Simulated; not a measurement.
# K4SBr2, PBE: a self-consistent calculation at fixed positions

Program: an electronic-structure code (development build), plane waves with its own PAW datasets. The cell is a known structure type with other elements put in, then strained and with its atoms displaced. It was generated, and needn't be a real material.

## Input

Lengths are in Å, energies in eV and positions fractional. Keys for the starting density, mixing and convergence are left out.

```yaml
crystal:
  lattice:
    - [-0.002914, 5.200376, 0.018564]
    - [5.053744, -0.002914, -0.011963]
    - [2.544628, 2.568915, -8.25017]
  atoms:
    - { symbol: K, position: [0.469136, 0.993513, 0.005328] }
    - { symbol: K, position: [0.942833, 0.480354, 0.994543] }
    - { symbol: K, position: [0.157654, 0.177913, 0.681512] }
    - { symbol: K, position: [0.883953, 0.854365, 0.307333] }
    - { symbol: S, position: [0.996182, 0.005025, 0.992916] }
    - { symbol: Br, position: [0.337609, 0.331291, 0.306504] }
    - { symbol: Br, position: [0.633576, 0.650686, 0.676629] }
kpoints:
  mp_grid: { grid: [4, 4, 2], shift: [0.5, 0.0, 0.5] }
magnetization:
  spin_polarized: false
scf:
  occupations: { method: fermi_dirac, width: 0.1446 }
  lower_state_search: "off"
hamiltonian:
  pseudopotentials: { kind: paw }
  xc: pbe
basis:
  ecutwfc: 420
```

## Result

- Free energy: -12626.4864 eV per cell, -1803.7838 eV per atom (its zero depends on the PAW datasets)
- Energy extrapolated to zero smearing: -12626.4861 eV per cell
- Valence electrons: 56
- k-points at the start of the run: 16
- Spin: not polarised

Electrons near each atom are the smooth valence density's integral over a sphere (radii in Å: K 1.40, S 1.32, Br 1.40). The spheres may overlap, only waves up to 11 Å⁻¹ are summed, and the values aren't ionic charges.

| Atom | Electrons |
|---|---|
| K 1 | 8.03 |
| K 2 | 8.08 |
| K 3 | 7.93 |
| K 4 | 7.93 |
| S 5 | 5.70 |
| Br 6 | 6.09 |
| Br 7 | 6.09 |

Long-wave Fourier components of the smooth valence density, as its integral over the cell times exp(-iG·r), in electrons:

| h k l | d, Å | Re | Im |
|---|---|---|---|
| 0 0 1 | 8.253 | 10.6 | -0.21 |
| 1 0 0 | 4.970 | 7.34 | -0.51 |
| 1 0 1 | 4.950 | 5.48 | 0.55 |
| 0 1 1 | 4.839 | 7.17 | -2.12 |
| 0 1 0 | 4.826 | 6.55 | -1.75 |
| 0 0 2 | 4.127 | 1.98 | -0.91 |
| 1 0 -1 | 3.793 | 0.54 | 2.71 |
| 1 0 2 | 3.766 | -0.55 | 4.53 |
| 0 1 2 | 3.731 | 0.20 | 0.60 |
| 0 1 -1 | 3.713 | 0.17 | 1.28 |
| 1 -1 0 | 3.626 | 11.7 | -2.15 |
| 1 1 1 | 3.622 | 12.0 | -4.66 |
| 1 -1 -1 | 3.330 | -12.5 | -1.88 |
| 1 1 0 | 3.319 | -12.6 | -3.45 |

This state isn't known to be the ground state.
